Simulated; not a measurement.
# Co2ScSn, r2SCAN: a self-consistent calculation at fixed positions

Program: an electronic-structure code (development build), plane waves with its own PAW datasets. The cell is a slab in vacuum. It was generated, and needn't be a real material.

## Input

Lengths are in Å, energies in eV and positions fractional. Keys for the starting density, mixing and convergence are left out.

```yaml
crystal:
  lattice:
    - [4.358234, 0.0, 0.0]
    - [-2.081019, 3.624922, 0.0]
    - [0.0, 0.0, 19.5672743]
  atoms:
    - { symbol: Co, position: [0.534179, 0.464182, 0.56560123], spin: 3.0 }
    - { symbol: Co, position: [0.89804, 0.162102, 0.4908852], spin: 3.0 }
    - { symbol: Sc, position: [0.6246, 0.479318, 0.43439878], spin: 0.0 }
    - { symbol: Sn, position: [0.197096, 0.816253, 0.5262544], spin: 0.0 }
kpoints:
  mp_grid: { grid: [5, 5, 1], shift: [0.5, 0.0, 0.0] }
magnetization:
  spin_polarized: true
scf:
  occupations: { method: fermi_dirac }
hamiltonian:
  pseudopotentials: { kind: paw }
  xc: r2scan
efield:
  axis: 3
  dipole_correction: true
basis:
  ecutwfc: 500
```

## Result

- Free energy: -18439.8684 eV per cell, -4609.9671 eV per atom (its zero depends on the PAW datasets)
- Energy extrapolated to zero smearing: -18439.8293 eV per cell
- Valence electrons: 59
- k-points at the start of the run: 13
- Spin: collinear
- Total spin moment of the cell: about 2.3 μB

Electrons near each atom are the smooth valence density's integral over a sphere (radii in Å: Co 1.39, Sc 1.40, Sn 1.40). The spheres may overlap, only waves up to 11 Å⁻¹ are summed, and the values aren't ionic charges. The spin moments are the program's own, from other spheres that don't overlap.

| Atom | Electrons | Spin moment, μB |
|---|---|---|
| Co 1 | 16.37 | 1.86 |
| Co 2 | 16.79 | 0.97 |
| Sc 3 | 9.58 | -0.20 |
| Sn 4 | 12.63 | -0.02 |

Long-wave Fourier components of the smooth valence density, as its integral over the cell times exp(-iG·r), in electrons:

| h k l | d, Å | Re | Im |
|---|---|---|---|
| 0 0 1 | 19.567 | -55.8 | 3.75 |
| 0 0 2 | 9.784 | 47.1 | -6.91 |
| 0 0 3 | 6.522 | -34.9 | 8.98 |
| 0 0 4 | 4.892 | 21.9 | -9.61 |
| 0 0 5 | 3.913 | -10.2 | 8.77 |
| 1 0 0 | 3.780 | -4.22 | 7.36 |
| 1 0 1 | 3.711 | 5.61 | -10.3 |
| 1 0 -1 | 3.711 | -0.08 | -3.31 |
| 1 -1 0 | 3.690 | 8.56 | -4.18 |
| 1 -1 1 | 3.627 | -5.28 | 5.25 |
| 1 -1 -1 | 3.627 | -9.25 | 1.02 |
| 0 1 0 | 3.625 | -9.25 | -7.14 |
| 0 1 1 | 3.564 | 6.38 | 4.59 |
| 0 1 -1 | 3.564 | 8.88 | 9.18 |

This state isn't known to be the ground state.
